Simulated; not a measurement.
# Zn2AgAu, PBE: a self-consistent calculation at fixed positions

Program: an electronic-structure code (development build), plane waves with its own PAW datasets. The cell matches entry 2310025 of the Crystallography Open Database, at 1.002 times its volume per atom.

## Input

Lengths are in Å, energies in eV and positions fractional. Keys for the starting density, mixing and convergence are left out.

```yaml
crystal:
  lattice:
    - [0.0, 3.149619, 3.149619]
    - [3.149619, 0.0, 3.149619]
    - [3.149619, 3.149619, 0.0]
  atoms:
    - { symbol: Zn, position: [0.25, 0.25, 0.25] }
    - { symbol: Zn, position: [0.75, 0.75, 0.75] }
    - { symbol: Ag, position: [0.0, 0.0, 0.0] }
    - { symbol: Au, position: [0.5, 0.5, 0.5] }
kpoints:
  mp_grid: { grid: [5, 5, 5], shift: [0.0, 0.0, 0.0] }
magnetization:
  spin_polarized: false
scf:
  occupations: { method: fermi_dirac }
  lower_state_search: "off"
hamiltonian:
  pseudopotentials: { kind: paw }
  xc: pbe
basis:
  ecutwfc: 420
```

## Result

- Free energy: -27378.5676 eV per cell, -6844.6419 eV per atom (its zero depends on the PAW datasets)
- Energy extrapolated to zero smearing: -27378.5486 eV per cell
- Valence electrons: 62
- k-points at the start of the run: 10
- Spin: not polarised

Electrons near each atom are the smooth valence density's integral over a sphere (radii in Å: Zn 1.40, Ag 1.40, Au 1.40). The spheres may overlap, only waves up to 11 Å⁻¹ are summed, and the values aren't ionic charges.

| Atom | Electrons |
|---|---|
| Zn 1 | 11.39 |
| Zn 2 | 11.39 |
| Ag 3 | 18.17 |
| Au 4 | 17.92 |

Long-wave Fourier components of the smooth valence density, as its integral over the cell times exp(-iG·r), in electrons:

| h k l | d, Å | Re | Im |
|---|---|---|---|
| 0 0 1 | 3.637 | 0.69 | 0.00 |
| 0 1 0 | 3.637 | 0.69 | 0.00 |
| 1 0 0 | 3.637 | 0.69 | 0.00 |
| 1 1 1 | 3.637 | 0.69 | 0.00 |
| 0 1 1 | 3.150 | 7.97 | 0.00 |
| 1 0 1 | 3.150 | 7.97 | 0.00 |
| 1 1 0 | 3.150 | 7.97 | 0.00 |
| 0 1 -1 | 2.227 | 31.7 | 0.00 |
| 1 0 -1 | 2.227 | 31.7 | 0.00 |
| 1 1 2 | 2.227 | 31.7 | 0.00 |
| 1 2 1 | 2.227 | 31.7 | 0.00 |
| 1 -1 0 | 2.227 | 31.7 | 0.00 |
| 2 1 1 | 2.227 | 31.7 | 0.00 |
| 0 1 2 | 1.899 | 1.35 | 0.00 |

This state isn't known to be the ground state.
